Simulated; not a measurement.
# PtMnF6, PBEsol with spin-orbit coupling: a self-consistent calculation at fixed positions

Program: an electronic-structure code (development build), plane waves with its own PAW datasets. The cell is a known structure type with other elements put in, at an estimated volume. It was generated, and needn't be a real material.

## Input

Lengths are in Å, energies in eV and positions fractional. Keys for the starting density, mixing and convergence are left out.

```yaml
crystal:
  lattice:
    - [5.021307, 0.0, 0.0]
    - [-2.510653, 4.348582, 0.0]
    - [0.0, -2.899051, 4.622946]
  atoms:
    - { symbol: Pt, position: [0.0, 0.0, 0.0] }
    - { symbol: Mn, position: [0.5, 0.0, 0.5], spin: 4.5, spin_axis: [-0.96773, 0.24694, 0.05022] }
    - { symbol: F, position: [0.236, 0.876, 0.751] }
    - { symbol: F, position: [0.875, 0.111, 0.751] }
    - { symbol: F, position: [0.64, 0.515, 0.751] }
    - { symbol: F, position: [0.764, 0.124, 0.249] }
    - { symbol: F, position: [0.125, 0.889, 0.249] }
    - { symbol: F, position: [0.36, 0.485, 0.249] }
kpoints:
  mp_grid: { grid: [4, 5, 4], shift: [0.5, 0.0, 0.5] }
magnetization:
  noncollinear: true
  spin_orbit: true
scf:
  occupations: { method: fermi_dirac, width: 0.0701 }
hamiltonian:
  pseudopotentials: { kind: paw_fr }
  xc: pbesol
basis:
  ecutwfc: 420
```

## Result

- Free energy: -21086.2838 eV per cell, -2635.7855 eV per atom (its zero depends on the PAW datasets)
- Energy extrapolated to zero smearing: -21086.2837 eV per cell
- Valence electrons: 75
- k-points at the start of the run: 40
- Spin: spinor wavefunctions
- Total spin moment of the cell: about (-4.8, 1.3, 0.2) μB

Electrons near each atom are the smooth valence density's integral over a sphere (radii in Å: Pt 1.40, Mn 1.40, F 0.96). The spheres may overlap, only waves up to 11 Å⁻¹ are summed, and the values aren't ionic charges. The spin moments are the program's own, under a smooth weight round each atom that overlaps its neighbours', so an atom can show some of a neighbour's spin and they needn't add up to the total.

| Atom | Electrons | Spin moment (x, y, z), μB |
|---|---|---|
| Pt 1 | 18.02 | -0.18, 0.08, 0.01 |
| Mn 2 | 14.65 | -3.95, 1.01, 0.20 |
| F 3 | 6.77 | -0.23, 0.06, 0.01 |
| F 4 | 6.77 | -0.23, 0.06, 0.01 |
| F 5 | 6.77 | -0.23, 0.06, 0.01 |
| F 6 | 6.77 | -0.23, 0.06, 0.01 |
| F 7 | 6.77 | -0.23, 0.06, 0.01 |
| F 8 | 6.77 | -0.23, 0.06, 0.01 |

Long-wave Fourier components of the smooth valence density, as its integral over the cell times exp(-iG·r), in electrons:

| h k l | d, Å | Re | Im |
|---|---|---|---|
| 0 0 1 | 4.623 | 1.85 | 0.00 |
| 0 1 -1 | 4.149 | 3.27 | 0.00 |
| 1 0 0 | 4.149 | 3.27 | 0.00 |
| 1 -1 0 | 4.149 | 3.27 | 0.00 |
| 0 1 0 | 3.684 | 29.4 | 0.00 |
| 1 0 -1 | 3.684 | 29.4 | 0.00 |
| 1 -1 1 | 3.684 | 29.4 | 0.00 |
| 1 0 1 | 2.711 | 14.3 | 0.00 |
| 1 -1 -1 | 2.711 | 14.3 | 0.00 |
| 0 1 -2 | 2.711 | 14.3 | 0.00 |
| 1 1 -1 | 2.511 | 4.72 | 0.00 |
| 1 -2 1 | 2.511 | 4.72 | 0.00 |
| 2 -1 0 | 2.511 | 4.72 | 0.00 |
| 0 1 1 | 2.338 | -1.98 | 0.00 |

This state isn't known to be the ground state.
